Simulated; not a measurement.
# Al4S8Mn2, a composed functional: a self-consistent calculation at fixed positions

Program: an electronic-structure code (development build), plane waves with its own PAW datasets. The cell is a known structure type with other elements put in, then strained and with its atoms displaced. It was generated, and needn't be a real material.

## Input

Lengths are in Å, energies in eV and positions fractional. Keys for the starting density, mixing and convergence are left out.

```yaml
crystal:
  lattice:
    - [-0.040369, 5.092741, 5.099713]
    - [5.042231, 0.001613, 5.057731]
    - [5.121702, 5.130229, -0.077858]
  atoms:
    - { symbol: Al, position: [0.658725, 0.601017, 0.611509] }
    - { symbol: Al, position: [0.129373, 0.642732, 0.602343] }
    - { symbol: Al, position: [0.622266, 0.625382, 0.143059] }
    - { symbol: Al, position: [0.606016, 0.11491, 0.639282] }
    - { symbol: S, position: [0.376468, 0.358637, 0.412801] }
    - { symbol: S, position: [0.385601, 0.889516, 0.888719] }
    - { symbol: S, position: [0.350522, 0.394083, 0.872555] }
    - { symbol: S, position: [0.849129, 0.397815, 0.879757] }
    - { symbol: S, position: [0.876164, 0.384435, 0.35465] }
    - { symbol: S, position: [0.877556, 0.877984, 0.874572] }
    - { symbol: S, position: [0.371131, 0.867769, 0.387879] }
    - { symbol: S, position: [0.888981, 0.865423, 0.386093] }
    - { symbol: Mn, position: [0.992649, 0.013017, 0.994775] }
    - { symbol: Mn, position: [0.254824, 0.267142, 0.246037] }
kpoints:
  mp_grid: { grid: [3, 3, 3], shift: [0.5, 0.5, 0.5] }
magnetization:
  spin_polarized: false
scf:
  occupations: { method: fermi_dirac, width: 0.0425 }
  lower_state_search: "off"
hamiltonian:
  pseudopotentials: { kind: paw }
  xc: { exchange: { pbe: 0.13, rpbe: 0.87 }, correlation: pbe }
basis:
  ecutwfc: 420
```

## Result

- Free energy: -17214.3663 eV per cell, -1229.5976 eV per atom (its zero depends on the PAW datasets)
- Energy extrapolated to zero smearing: -17214.3163 eV per cell
- Valence electrons: 90
- k-points at the start of the run: 14
- Spin: not polarised

Electrons near each atom are the smooth valence density's integral over a sphere (radii in Å: Al 1.40, S 1.32, Mn 1.40). The spheres may overlap, only waves up to 11 Å⁻¹ are summed, and the values aren't ionic charges.

| Atom | Electrons |
|---|---|
| Al 1 | 1.97 |
| Al 2 | 2.16 |
| Al 3 | 2.04 |
| Al 4 | 2.12 |
| S 5 | 5.50 |
| S 6 | 5.42 |
| S 7 | 5.39 |
| S 8 | 5.44 |
| S 9 | 5.45 |
| S 10 | 5.43 |
| S 11 | 5.41 |
| S 12 | 5.43 |
| Mn 13 | 14.66 |
| Mn 14 | 14.68 |

Long-wave Fourier components of the smooth valence density, as its integral over the cell times exp(-iG·r), in electrons:

| h k l | d, Å | Re | Im |
|---|---|---|---|
| 0 0 1 | 5.976 | 10.4 | -9.93 |
| 1 0 0 | 5.918 | 10.6 | -10.3 |
| 1 1 1 | 5.856 | 10.1 | 8.91 |
| 0 1 0 | 5.853 | 8.67 | -10.9 |
| 1 1 0 | 5.117 | -0.95 | 1.32 |
| 1 0 1 | 5.111 | 0.50 | 1.08 |
| 0 1 1 | 5.101 | 0.41 | 0.44 |
| 1 0 -1 | 3.655 | 22.7 | 1.26 |
| 0 1 -1 | 3.628 | 22.5 | -2.86 |
| 1 1 2 | 3.624 | 22.9 | 0.41 |
| 2 1 1 | 3.603 | 22.7 | 1.41 |
| 1 -1 0 | 3.597 | 22.6 | 0.77 |
| 1 2 1 | 3.571 | 22.2 | -4.67 |
| 1 1 -1 | 3.112 | 10.5 | -12.6 |

This state isn't known to be the ground state.
